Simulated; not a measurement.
# Si2B4Mg2Se8, r2SCAN: a self-consistent calculation at fixed positions

Program: an electronic-structure code (development build), plane waves with its own PAW datasets. The cell is a known structure type with other elements put in, at an estimated volume. It was generated, and needn't be a real material.

## Input

Lengths are in Å, energies in eV and positions fractional. Keys for the starting density, mixing and convergence are left out.

```yaml
crystal:
  lattice:
    - [7.645541, 0.0, 0.0]
    - [0.0, 6.534231, 0.0]
    - [0.0, 0.0, 6.255442]
  atoms:
    - { symbol: Si, position: [0.0, 0.3233, 0.0018] }
    - { symbol: Si, position: [0.5, 0.6767, 0.5018] }
    - { symbol: B, position: [0.25326, 0.17867, 0.4933] }
    - { symbol: B, position: [0.24674, 0.82133, 0.9933] }
    - { symbol: B, position: [0.74674, 0.17867, 0.4933] }
    - { symbol: B, position: [0.75326, 0.82133, 0.9933] }
    - { symbol: Mg, position: [0.0, 0.6538, 0.505] }
    - { symbol: Mg, position: [0.5, 0.3462, 0.005] }
    - { symbol: Se, position: [0.23096, 0.16073, 0.12308] }
    - { symbol: Se, position: [0.26904, 0.83927, 0.62308] }
    - { symbol: Se, position: [0.76904, 0.16073, 0.12308] }
    - { symbol: Se, position: [0.73096, 0.83927, 0.62308] }
    - { symbol: Se, position: [0.0, 0.30609, 0.65144] }
    - { symbol: Se, position: [0.5, 0.69391, 0.15144] }
    - { symbol: Se, position: [0.0, 0.64227, 0.1092] }
    - { symbol: Se, position: [0.5, 0.35773, 0.6092] }
kpoints:
  mp_grid: { grid: [3, 3, 3], shift: [0.5, 0.5, 0.5] }
magnetization:
  spin_polarized: false
scf:
  occupations: { method: fermi_dirac }
  lower_state_search: "off"
hamiltonian:
  pseudopotentials: { kind: paw }
  xc: r2scan
basis:
  ecutwfc: 500
```

## Result

- Free energy: -49573.8312 eV per cell, -3098.3645 eV per atom (its zero depends on the PAW datasets)
- Energy extrapolated to zero smearing: -49573.7330 eV per cell
- Valence electrons: 168
- k-points at the start of the run: 8
- Spin: not polarised

Electrons near each atom are the smooth valence density's integral over a sphere (radii in Å: Si 1.40, B 1.15, Mg 1.40, Se 1.40). The spheres may overlap, only waves up to 11 Å⁻¹ are summed, and the values aren't ionic charges.

| Atom | Electrons |
|---|---|
| Si 1 | 4.11 |
| Si 2 | 4.11 |
| B 3 | 2.40 |
| B 4 | 2.40 |
| B 5 | 2.40 |
| B 6 | 2.40 |
| Mg 7 | 9.17 |
| Mg 8 | 9.17 |
| Se 9 | 15.29 |
| Se 10 | 15.29 |
| Se 11 | 15.29 |
| Se 12 | 15.29 |
| Se 13 | 15.29 |
| Se 14 | 15.29 |
| Se 15 | 15.29 |
| Se 16 | 15.29 |

Long-wave Fourier components of the smooth valence density, as its integral over the cell times exp(-iG·r), in electrons:

| h k l | d, Å | Re | Im |
|---|---|---|---|
| 0 1 0 | 6.534 | -5.95 | 0.00 |
| 1 1 0 | 4.967 | 0.00 | -0.21 |
| 1 -1 0 | 4.967 | 0.00 | 0.21 |
| 1 0 1 | 4.841 | -1.94 | 0.86 |
| 1 0 -1 | 4.841 | -1.94 | -0.86 |
| 0 1 1 | 4.519 | 1.26 | -11.7 |
| 0 1 -1 | 4.519 | -1.26 | -11.7 |
| 1 1 1 | 3.890 | 2.55 | 0.40 |
| 1 1 -1 | 3.890 | 2.55 | -0.40 |
| 1 -1 1 | 3.890 | 2.55 | 0.40 |
| 1 -1 -1 | 3.890 | 2.55 | -0.40 |
| 2 0 0 | 3.823 | 13.1 | 0.00 |
| 2 1 0 | 3.300 | -58.3 | 0.00 |
| 2 -1 0 | 3.300 | -58.3 | 0.00 |

This state isn't known to be the ground state.
